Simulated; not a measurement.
# Na2TeC2Si, r2SCAN: a self-consistent calculation at fixed positions

Program: an electronic-structure code (development build), plane waves with its own PAW datasets. The cell is a crystal's, with a point defect. It was generated, and needn't be a real material.

## Input

Lengths are in Å, energies in eV and positions fractional. Keys for the starting density, mixing and convergence are left out.

```yaml
crystal:
  lattice:
    - [-3.155568, 3.15944, 3.158737]
    - [3.177575, -3.182162, 3.203456]
    - [3.160168, 3.186762, -3.181454]
  atoms:
    - { symbol: Na, position: [0.770264, 0.274108, 0.501965] }
    - { symbol: Na, position: [0.248742, 0.756368, 0.498991] }
    - { symbol: Te, position: [0.50521, 0.505563, 0.989127] }
    - { symbol: C, position: [0.892272, 0.882213, 0.98587] }
    - { symbol: C, position: [0.094396, 0.078681, 0.969726] }
    - { symbol: Si, position: [0.845654, 0.21414, 0.006191] }
kpoints:
  mp_grid: { grid: [4, 4, 4], shift: [0.5, 0.5, 0.0] }
magnetization:
  spin_polarized: false
scf:
  occupations: { method: fermi_dirac }
  lower_state_search: "off"
hamiltonian:
  pseudopotentials: { kind: paw }
  xc: r2scan
basis:
  ecutwfc: 500
```

## Result

- Free energy: -11109.4548 eV per cell, -1851.5758 eV per atom (its zero depends on the PAW datasets)
- Energy extrapolated to zero smearing: -11109.4101 eV per cell
- Valence electrons: 46
- k-points at the start of the run: 32
- Spin: not polarised

Electrons near each atom are the smooth valence density's integral over a sphere (radii in Å: Na 1.40, Te 1.40, C 1.06, Si 1.40). The spheres may overlap, only waves up to 11 Å⁻¹ are summed, and the values aren't ionic charges.

| Atom | Electrons |
|---|---|
| Na 1 | 8.27 |
| Na 2 | 8.28 |
| Te 3 | 13.96 |
| C 4 | 4.14 |
| C 5 | 4.23 |
| Si 6 | 3.95 |

Long-wave Fourier components of the smooth valence density, as its integral over the cell times exp(-iG·r), in electrons:

| h k l | d, Å | Re | Im |
|---|---|---|---|
| 0 1 -1 | 4.509 | -5.94 | -1.13 |
| 0 1 0 | 4.506 | -7.55 | -1.15 |
| 0 0 1 | 4.488 | 5.70 | 1.65 |
| 1 -1 0 | 4.481 | 1.71 | 0.66 |
| 1 0 0 | 4.477 | -4.84 | 2.39 |
| 1 0 -1 | 4.474 | -7.07 | 2.75 |
| 1 1 -1 | 3.181 | -0.98 | 0.27 |
| 1 -1 1 | 3.173 | 27.4 | 2.37 |
| 1 -1 -1 | 3.169 | 27.1 | -0.42 |
| 0 2 -1 | 2.606 | 20.9 | -3.68 |
| 1 -2 1 | 2.599 | -5.97 | -1.36 |
| 1 -2 0 | 2.597 | -4.94 | -1.24 |
| 0 1 -2 | 2.596 | -5.22 | 0.44 |
| 1 1 -2 | 2.595 | 21.6 | -3.78 |

This state isn't known to be the ground state.
